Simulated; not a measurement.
# Rh3Cr, PBE: a self-consistent calculation at fixed positions

Program: an electronic-structure code (development build), plane waves with its own PAW datasets. The cell is a known structure type with other elements put in, then strained and with its atoms displaced. It was generated, and needn't be a real material.

## Input

Lengths are in Å, energies in eV and positions fractional. Keys for the starting density, mixing and convergence are left out.

```yaml
crystal:
  lattice:
    - [3.616553, 0.161523, -0.124151]
    - [0.161523, 3.66124, -0.03872]
    - [-0.124151, -0.03872, 3.808124]
  atoms:
    - { symbol: Rh, position: [0.002839, 0.455722, 0.50285] }
    - { symbol: Rh, position: [0.466521, 0.034022, 0.46852] }
    - { symbol: Rh, position: [0.486638, 0.553401, 0.046222] }
    - { symbol: Cr, position: [0.052256, 0.013033, 0.983349] }
kpoints:
  mp_grid: { grid: [5, 5, 5], shift: [0.0, 0.0, 0.5] }
magnetization:
  spin_polarized: false
scf:
  occupations: { method: fermi_dirac }
  lower_state_search: "off"
hamiltonian:
  pseudopotentials: { kind: paw }
  xc: pbe
basis:
  ecutwfc: 420
```

## Result

- Free energy: -22584.1968 eV per cell, -5646.0492 eV per atom (its zero depends on the PAW datasets)
- Energy extrapolated to zero smearing: -22584.1239 eV per cell
- Valence electrons: 65
- k-points at the start of the run: 63
- Spin: not polarised

Electrons near each atom are the smooth valence density's integral over a sphere (radii in Å: Rh 1.40, Cr 1.40). The spheres may overlap, only waves up to 11 Å⁻¹ are summed, and the values aren't ionic charges.

| Atom | Electrons |
|---|---|
| Rh 1 | 16.95 |
| Rh 2 | 17.06 |
| Rh 3 | 16.89 |
| Cr 4 | 14.15 |

Long-wave Fourier components of the smooth valence density, as its integral over the cell times exp(-iG·r), in electrons:

| h k l | d, Å | Re | Im |
|---|---|---|---|
| 0 0 1 | 3.801 | -2.19 | -4.74 |
| 0 1 0 | 3.650 | -0.94 | -2.80 |
| 1 0 0 | 3.600 | -1.98 | -7.20 |
| 1 0 -1 | 2.704 | -1.15 | -7.13 |
| 1 1 0 | 2.683 | -1.70 | -8.37 |
| 0 1 -1 | 2.654 | -0.72 | 5.49 |
| 0 1 1 | 2.612 | 0.54 | 8.28 |
| 1 0 1 | 2.532 | -1.60 | 3.94 |
| 1 -1 0 | 2.458 | -0.61 | 0.56 |
| 1 1 -1 | 2.258 | 29.7 | -2.78 |
| 1 1 1 | 2.132 | 27.2 | -2.71 |
| 1 -1 -1 | 2.096 | 25.6 | 1.92 |
| 1 -1 1 | 2.033 | 25.3 | 1.79 |
| 0 0 2 | 1.901 | 22.9 | 0.08 |

This state isn't known to be the ground state.
